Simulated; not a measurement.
# CrZn15S16, PBE: a self-consistent calculation at fixed positions

Program: an electronic-structure code (development build), plane waves with its own PAW datasets. The cell is a crystal's, with a point defect. It was generated, and needn't be a real material.

## Input

Lengths are in Å, energies in eV and positions fractional. Keys for the starting density, mixing and convergence are left out.

```yaml
crystal:
  lattice:
    - [-5.44705942, 5.44705942, 5.44705942]
    - [5.44705942, -5.44705942, 5.44705942]
    - [5.44705942, 5.44705942, -5.44705942]
  atoms:
    - { symbol: Cr, position: [0.0, 0.0, 0.0], spin: 4.0 }
    - { symbol: Zn, position: [0.0, 0.25, 0.75] }
    - { symbol: Zn, position: [0.0, 0.5, 0.5] }
    - { symbol: Zn, position: [0.0, 0.75, 0.25] }
    - { symbol: Zn, position: [0.25, 0.0, 0.75] }
    - { symbol: Zn, position: [0.25, 0.25, 0.5] }
    - { symbol: Zn, position: [0.25, 0.5, 0.25] }
    - { symbol: Zn, position: [0.25, 0.75, 0.0] }
    - { symbol: Zn, position: [0.5, 0.0, 0.5] }
    - { symbol: Zn, position: [0.5, 0.25, 0.25] }
    - { symbol: Zn, position: [0.5, 0.5, 0.0] }
    - { symbol: Zn, position: [0.5, 0.75, 0.75] }
    - { symbol: Zn, position: [0.75, 0.0, 0.25] }
    - { symbol: Zn, position: [0.75, 0.25, 0.0] }
    - { symbol: Zn, position: [0.75, 0.5, 0.75] }
    - { symbol: Zn, position: [0.75, 0.75, 0.5] }
    - { symbol: S, position: [0.25, 0.25, 0.25] }
    - { symbol: S, position: [0.25, 0.5, 0.0] }
    - { symbol: S, position: [0.25, 0.75, 0.75] }
    - { symbol: S, position: [0.25, 0.0, 0.5] }
    - { symbol: S, position: [0.5, 0.25, 0.0] }
    - { symbol: S, position: [0.5, 0.5, 0.75] }
    - { symbol: S, position: [0.5, 0.75, 0.5] }
    - { symbol: S, position: [0.5, 0.0, 0.25] }
    - { symbol: S, position: [0.75, 0.25, 0.75] }
    - { symbol: S, position: [0.75, 0.5, 0.5] }
    - { symbol: S, position: [0.75, 0.75, 0.25] }
    - { symbol: S, position: [0.75, 0.0, 0.0] }
    - { symbol: S, position: [0.0, 0.25, 0.5] }
    - { symbol: S, position: [0.0, 0.5, 0.25] }
    - { symbol: S, position: [0.0, 0.75, 0.0] }
    - { symbol: S, position: [0.0, 0.0, 0.75] }
kpoints:
  mp_grid: { grid: [3, 3, 3], shift: [0.0, 0.0, 0.0] }
magnetization:
  spin_polarized: true
scf:
  occupations: { method: gaussian, width: 0.0701 }
hamiltonian:
  pseudopotentials: { kind: paw }
  xc: pbe
basis:
  ecutwfc: 420
```

## Result

- Free energy: -67620.8936 eV per cell, -2113.1529 eV per atom (its zero depends on the PAW datasets)
- Energy extrapolated to zero smearing: -67620.8742 eV per cell
- Valence electrons: 290
- k-points at the start of the run: 4
- Spin: collinear

Electrons near each atom are the smooth valence density's integral over a sphere (radii in Å: Cr 1.40, Zn 1.40, S 1.32). The spheres may overlap, only waves up to 11 Å⁻¹ are summed, and the values aren't ionic charges. The spin moments are the program's own, from other spheres that don't overlap.

| Atom | Electrons | Spin moment, μB |
|---|---|---|
| Cr 1 | 13.26 | 3.14 |
| Zn 2 | 11.38 | 0.01 |
| Zn 3 | 11.37 | 0.00 |
| Zn 4 | 11.38 | 0.01 |
| Zn 5 | 11.38 | 0.01 |
| Zn 6 | 11.38 | 0.01 |
| Zn 7 | 11.38 | 0.01 |
| Zn 8 | 11.38 | 0.01 |
| Zn 9 | 11.37 | 0.00 |
| Zn 10 | 11.38 | 0.01 |
| Zn 11 | 11.37 | 0.00 |
| Zn 12 | 11.38 | 0.01 |
| Zn 13 | 11.38 | 0.01 |
| Zn 14 | 11.38 | 0.01 |
| Zn 15 | 11.38 | 0.01 |
| Zn 16 | 11.38 | 0.01 |
| S 17 | 5.46 | -0.01 |
| S 18 | 5.43 | 0.00 |
| S 19 | 5.43 | 0.00 |
| S 20 | 5.43 | 0.00 |
| S 21 | 5.43 | 0.00 |
| S 22 | 5.43 | 0.00 |
| S 23 | 5.43 | 0.00 |
| S 24 | 5.43 | 0.00 |
| S 25 | 5.43 | 0.00 |
| S 26 | 5.43 | 0.00 |
| S 27 | 5.43 | 0.00 |
| S 28 | 5.46 | -0.01 |
| S 29 | 5.43 | 0.00 |
| S 30 | 5.43 | 0.00 |
| S 31 | 5.46 | -0.01 |
| S 32 | 5.46 | -0.01 |

Long-wave Fourier components of the smooth valence density, as its integral over the cell times exp(-iG·r), in electrons:

| h k l | d, Å | Re | Im |
|---|---|---|---|
| 0 0 1 | 7.703 | 1.79 | 0.00 |
| 0 1 0 | 7.703 | 1.79 | 0.00 |
| 0 1 -1 | 7.703 | 1.79 | 0.00 |
| 1 0 0 | 7.703 | 1.79 | 0.00 |
| 1 0 -1 | 7.703 | 1.79 | 0.00 |
| 1 -1 0 | 7.703 | 1.79 | 0.00 |
| 1 1 -1 | 5.447 | 1.60 | 0.00 |
| 1 -1 1 | 5.447 | 1.60 | 0.00 |
| 1 -1 -1 | 5.447 | 1.60 | 0.00 |
| 0 1 1 | 4.447 | 1.44 | 0.01 |
| 0 1 -2 | 4.447 | 1.44 | 0.01 |
| 0 2 -1 | 4.447 | 1.44 | -0.01 |
| 1 0 1 | 4.447 | 1.44 | 0.01 |
| 1 0 -2 | 4.447 | 1.44 | 0.01 |

This state isn't known to be the ground state.
